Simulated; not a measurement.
# S2KAu, r2SCAN: a self-consistent calculation at fixed positions

Program: an electronic-structure code (development build), plane waves with its own PAW datasets. The cell is a known structure type with other elements put in, at an estimated volume. It was generated, and needn't be a real material.

## Input

Lengths are in Å, energies in eV and positions fractional. Keys for the starting density, mixing and convergence are left out.

```yaml
crystal:
  lattice:
    - [4.067604, 0.0, 0.0]
    - [0.0, 6.636378, 0.0]
    - [0.0, 0.0, 3.409526]
  atoms:
    - { symbol: S, position: [0.0, 0.247, 0.5] }
    - { symbol: S, position: [0.0, 0.753, 0.5] }
    - { symbol: K, position: [0.5, 0.5, 0.0] }
    - { symbol: Au, position: [0.0, 0.0, 0.0] }
kpoints:
  mp_grid: { grid: [5, 3, 5], shift: [0.0, 0.0, 0.5] }
magnetization:
  spin_polarized: false
scf:
  occupations: { method: fermi_dirac }
  lower_state_search: "off"
hamiltonian:
  pseudopotentials: { kind: paw }
  xc: r2scan
basis:
  ecutwfc: 500
```

## Result

- Free energy: -16520.1151 eV per cell, -4130.0288 eV per atom (its zero depends on the PAW datasets)
- Energy extrapolated to zero smearing: -16520.1135 eV per cell
- Valence electrons: 40
- k-points at the start of the run: 18
- Spin: not polarised

Electrons near each atom are the smooth valence density's integral over a sphere (radii in Å: S 1.32, K 1.40, Au 1.40). The spheres may overlap, only waves up to 11 Å⁻¹ are summed, and the values aren't ionic charges.

| Atom | Electrons |
|---|---|
| S 1 | 5.42 |
| S 2 | 5.42 |
| K 3 | 7.88 |
| Au 4 | 18.03 |

Long-wave Fourier components of the smooth valence density, as its integral over the cell times exp(-iG·r), in electrons:

| h k l | d, Å | Re | Im |
|---|---|---|---|
| 0 1 0 | 6.636 | 9.50 | 0.00 |
| 1 0 0 | 4.068 | 15.6 | 0.00 |
| 1 1 0 | 3.468 | 18.8 | 0.00 |
| 1 -1 0 | 3.468 | 18.8 | 0.00 |
| 0 0 1 | 3.409 | 11.9 | 0.00 |
| 0 2 0 | 3.318 | 11.9 | 0.00 |
| 0 1 1 | 3.033 | 6.67 | 0.00 |
| 0 1 -1 | 3.033 | 6.67 | 0.00 |
| 1 0 1 | 2.613 | 1.89 | 0.00 |
| 1 0 -1 | 2.613 | 1.89 | 0.00 |
| 1 2 0 | 2.571 | 1.96 | 0.00 |
| 1 -2 0 | 2.571 | 1.96 | 0.00 |
| 1 1 1 | 2.431 | 13.4 | 0.00 |
| 1 1 -1 | 2.431 | 13.4 | 0.00 |

This state isn't known to be the ground state.
